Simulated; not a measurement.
# Cu2O6V2, r2SCAN: a self-consistent calculation at fixed positions

Program: an electronic-structure code (development build), plane waves with its own PAW datasets. The cell is strained, with displaced atoms. It was generated, and needn't be a real material.

## Input

Lengths are in Å, energies in eV and positions fractional. Keys for the starting density, mixing and convergence are left out.

```yaml
crystal:
  lattice:
    - [2.48912, 4.511241, 0.098075]
    - [-2.428956, 4.476505, 0.110415]
    - [-0.031721, -2.882117, 4.470712]
  atoms:
    - { symbol: Cu, position: [0.150867, 0.13728, 0.402452] }
    - { symbol: Cu, position: [0.848174, 0.856167, 0.599453] }
    - { symbol: O, position: [0.437602, 0.71196, 0.234111] }
    - { symbol: O, position: [0.060795, 0.432037, 0.222361] }
    - { symbol: O, position: [0.749761, 0.044642, 0.269706] }
    - { symbol: O, position: [0.538187, 0.290241, 0.768425] }
    - { symbol: O, position: [0.985566, 0.533351, 0.802451] }
    - { symbol: O, position: [0.310695, 0.978606, 0.777854] }
    - { symbol: V, position: [0.36118, 0.340661, 0.012644] }
    - { symbol: V, position: [0.646401, 0.612888, 0.944882] }
kpoints:
  mp_grid: { grid: [4, 5, 4], shift: [0.5, 0.5, 0.0] }
magnetization:
  spin_polarized: false
scf:
  occupations: { method: fermi_dirac }
  lower_state_search: "off"
hamiltonian:
  pseudopotentials: { kind: paw }
  xc: r2scan
basis:
  ecutwfc: 500
```

## Result

- Free energy: -22508.9356 eV per cell, -2250.8936 eV per atom (its zero depends on the PAW datasets)
- Energy extrapolated to zero smearing: -22508.8861 eV per cell
- Valence electrons: 100
- k-points at the start of the run: 40
- Spin: not polarised

Electrons near each atom are the smooth valence density's integral over a sphere (radii in Å: Cu 1.40, O 0.95, V 1.40). The spheres may overlap, only waves up to 11 Å⁻¹ are summed, and the values aren't ionic charges.

| Atom | Electrons |
|---|---|
| Cu 1 | 18.98 |
| Cu 2 | 18.56 |
| O 3 | 5.75 |
| O 4 | 5.72 |
| O 5 | 5.64 |
| O 6 | 5.91 |
| O 7 | 5.84 |
| O 8 | 5.77 |
| V 9 | 14.42 |
| V 10 | 13.28 |

Long-wave Fourier components of the smooth valence density, as its integral over the cell times exp(-iG·r), in electrons:

| h k l | d, Å | Re | Im |
|---|---|---|---|
| 0 0 1 | 4.536 | -3.23 | 2.40 |
| 1 1 -1 | 4.204 | 14.7 | 2.64 |
| 1 0 0 | 4.156 | 4.88 | -1.46 |
| 0 1 0 | 4.123 | 5.75 | -3.20 |
| 1 1 0 | 3.833 | -16.2 | 0.12 |
| 1 0 -1 | 3.628 | -11.2 | 1.47 |
| 0 1 -1 | 3.583 | -17.7 | 0.09 |
| 0 1 1 | 2.702 | -36.4 | -3.63 |
| 1 0 1 | 2.701 | -33.3 | -4.20 |
| 1 1 -2 | 2.651 | -31.5 | 0.89 |
| 2 1 -1 | 2.573 | 32.2 | -0.51 |
| 1 2 -1 | 2.541 | 25.9 | 4.03 |
| 1 -1 0 | 2.459 | 30.1 | -0.89 |
| 1 1 1 | 2.379 | -10.0 | -3.19 |

This state isn't known to be the ground state.
